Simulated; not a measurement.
# Sn12Y4, r2SCAN: a self-consistent calculation at fixed positions

Program: an electronic-structure code (development build), plane waves with its own PAW datasets. The cell is a slab in vacuum. It was generated, and needn't be a real material.

## Input

Lengths are in Å, energies in eV and positions fractional. Keys for the starting density, mixing and convergence are left out.

```yaml
crystal:
  lattice:
    - [6.688304, 0.0, 0.0]
    - [0.102953, 4.816271, 0.0]
    - [0.0, 0.0, 23.164295]
  atoms:
    - { symbol: Sn, position: [0.875698, 0.53733, 0.032545] }
    - { symbol: Sn, position: [0.341112, 0.509993, 0.179126] }
    - { symbol: Sn, position: [0.784833, 0.54698, 0.323624] }
    - { symbol: Sn, position: [0.293156, 0.5352, 0.459884] }
    - { symbol: Sn, position: [0.10427, 0.028736, 0.10698] }
    - { symbol: Sn, position: [0.576808, 0.049745, 0.255897] }
    - { symbol: Sn, position: [0.03559, 0.046183, 0.388011] }
    - { symbol: Sn, position: [0.483507, 0.12606, 0.532399] }
    - { symbol: Sn, position: [0.377067, 0.525642, 0.044085] }
    - { symbol: Sn, position: [0.856392, 0.546062, 0.176053] }
    - { symbol: Sn, position: [0.297386, 0.538366, 0.316907] }
    - { symbol: Sn, position: [0.782575, 0.606204, 0.461413] }
    - { symbol: "Y", position: [0.588966, 0.023791, 0.107955] }
    - { symbol: "Y", position: [0.071972, 0.068587, 0.2554] }
    - { symbol: "Y", position: [0.580991, 0.035379, 0.37739] }
    - { symbol: "Y", position: [0.012139, 0.018633, 0.521121] }
kpoints:
  mp_grid: { grid: [3, 4, 1], shift: [0.0, 0.0, 0.0] }
magnetization:
  spin_polarized: false
scf:
  occupations: { method: fermi_dirac }
  lower_state_search: "off"
hamiltonian:
  pseudopotentials: { kind: paw }
  xc: r2scan
basis:
  ecutwfc: 500
```

## Result

- Free energy: -87905.1052 eV per cell, -5494.0691 eV per atom (its zero depends on the PAW datasets)
- Energy extrapolated to zero smearing: -87904.9657 eV per cell
- Valence electrons: 212
- k-points at the start of the run: 7
- Spin: not polarised

Electrons near each atom are the smooth valence density's integral over a sphere (radii in Å: Sn 1.40, Y 1.40). The spheres may overlap, only waves up to 11 Å⁻¹ are summed, and the values aren't ionic charges.

| Atom | Electrons |
|---|---|
| Sn 1 | 12.07 |
| Sn 2 | 12.22 |
| Sn 3 | 12.30 |
| Sn 4 | 12.20 |
| Sn 5 | 12.15 |
| Sn 6 | 12.29 |
| Sn 7 | 12.29 |
| Sn 8 | 12.15 |
| Sn 9 | 12.17 |
| Sn 10 | 12.19 |
| Sn 11 | 12.25 |
| Sn 12 | 12.26 |
| Y 13 | 8.79 |
| Y 14 | 8.83 |
| Y 15 | 8.94 |
| Y 16 | 8.80 |

Long-wave Fourier components of the smooth valence density, as its integral over the cell times exp(-iG·r), in electrons:

| h k l | d, Å | Re | Im |
|---|---|---|---|
| 0 0 1 | 23.164 | -23.8 | -116 |
| 0 0 2 | 11.582 | 20.2 | -5.93 |
| 0 0 3 | 7.721 | -13.7 | -27.3 |
| 1 0 0 | 6.687 | -0.88 | -1.33 |
| 1 0 1 | 6.425 | 3.57 | -3.26 |
| 1 0 -1 | 6.425 | 2.71 | -0.88 |
| 0 0 4 | 5.791 | 13.6 | -19.8 |
| 1 0 2 | 5.791 | -4.38 | 1.28 |
| 1 0 -2 | 5.791 | 9.58 | -5.84 |
| 1 0 3 | 5.055 | -0.50 | -5.28 |
| 1 0 -3 | 5.055 | 3.19 | 17.3 |
| 0 1 0 | 4.816 | -13.9 | -0.20 |
| 0 1 1 | 4.715 | -15.4 | 14.0 |
| 0 1 -1 | 4.715 | -19.0 | -5.25 |

This state isn't known to be the ground state.
